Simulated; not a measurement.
# Os12Br4, a composed functional: a self-consistent calculation at fixed positions

Program: an electronic-structure code (development build), plane waves with its own PAW datasets. The cell is a known structure type with other elements put in, at an estimated volume. It was generated, and needn't be a real material.

## Input

Lengths are in Å, energies in eV and positions fractional. Keys for the starting density, mixing and convergence are left out.

```yaml
crystal:
  lattice:
    - [6.181165, 0.0, 0.0]
    - [0.0, 8.202931, 0.0]
    - [0.0, 0.0, 5.488216]
  atoms:
    - { symbol: Os, position: [0.18402, 0.05757, 0.33251] }
    - { symbol: Os, position: [0.31598, 0.94243, 0.83251] }
    - { symbol: Os, position: [0.68402, 0.44243, 0.16749] }
    - { symbol: Os, position: [0.81598, 0.55757, 0.66749] }
    - { symbol: Os, position: [0.81598, 0.94243, 0.66749] }
    - { symbol: Os, position: [0.68402, 0.05757, 0.16749] }
    - { symbol: Os, position: [0.31598, 0.55757, 0.83251] }
    - { symbol: Os, position: [0.18402, 0.44243, 0.33251] }
    - { symbol: Os, position: [0.03435, 0.25, 0.83941] }
    - { symbol: Os, position: [0.46565, 0.75, 0.33941] }
    - { symbol: Os, position: [0.53435, 0.25, 0.66059] }
    - { symbol: Os, position: [0.96565, 0.75, 0.16059] }
    - { symbol: Br, position: [0.89631, 0.25, 0.44959] }
    - { symbol: Br, position: [0.60369, 0.75, 0.94959] }
    - { symbol: Br, position: [0.39631, 0.25, 0.05041] }
    - { symbol: Br, position: [0.10369, 0.75, 0.55041] }
kpoints:
  mp_grid: { grid: [3, 3, 4], shift: [0.5, 0.5, 0.0] }
magnetization:
  spin_polarized: false
scf:
  occupations: { method: fermi_dirac }
  lower_state_search: "off"
hamiltonian:
  pseudopotentials: { kind: paw }
  xc: { exchange: { b88: 0.54, rpbe: 0.46 }, correlation: pbe }
basis:
  ecutwfc: 420
```

## Result

- Free energy: -148072.7630 eV per cell, -9254.5477 eV per atom (its zero depends on the PAW datasets)
- Energy extrapolated to zero smearing: -148072.4228 eV per cell
- Valence electrons: 220
- k-points at the start of the run: 12
- Spin: not polarised

Electrons near each atom are the smooth valence density's integral over a sphere (radii in Å: Os 1.40, Br 1.40). The spheres may overlap, only waves up to 11 Å⁻¹ are summed, and the values aren't ionic charges.

| Atom | Electrons |
|---|---|
| Os 1 | 14.61 |
| Os 2 | 14.61 |
| Os 3 | 14.61 |
| Os 4 | 14.61 |
| Os 5 | 14.61 |
| Os 6 | 14.61 |
| Os 7 | 14.61 |
| Os 8 | 14.61 |
| Os 9 | 14.69 |
| Os 10 | 14.69 |
| Os 11 | 14.69 |
| Os 12 | 14.69 |
| Br 13 | 6.89 |
| Br 14 | 6.89 |
| Br 15 | 6.89 |
| Br 16 | 6.89 |

Long-wave Fourier components of the smooth valence density, as its integral over the cell times exp(-iG·r), in electrons:

| h k l | d, Å | Re | Im |
|---|---|---|---|
| 0 1 1 | 4.561 | 5.83 | 0.00 |
| 0 1 -1 | 4.561 | -5.83 | 0.00 |
| 1 0 1 | 4.104 | -6.67 | 0.00 |
| 1 0 -1 | 4.104 | -6.67 | 0.00 |
| 0 2 0 | 4.101 | 6.88 | 0.00 |
| 1 1 1 | 3.670 | 0.66 | 0.00 |
| 1 1 -1 | 3.670 | 0.66 | 0.00 |
| 1 -1 1 | 3.670 | -0.66 | 0.00 |
| 1 -1 -1 | 3.670 | -0.66 | 0.00 |
| 2 0 0 | 3.091 | -13.3 | 0.00 |
| 1 2 1 | 2.901 | -20.8 | 0.00 |
| 1 2 -1 | 2.901 | -20.8 | 0.00 |
| 1 -2 1 | 2.901 | -20.8 | 0.00 |
| 1 -2 -1 | 2.901 | -20.8 | 0.00 |

This state isn't known to be the ground state.
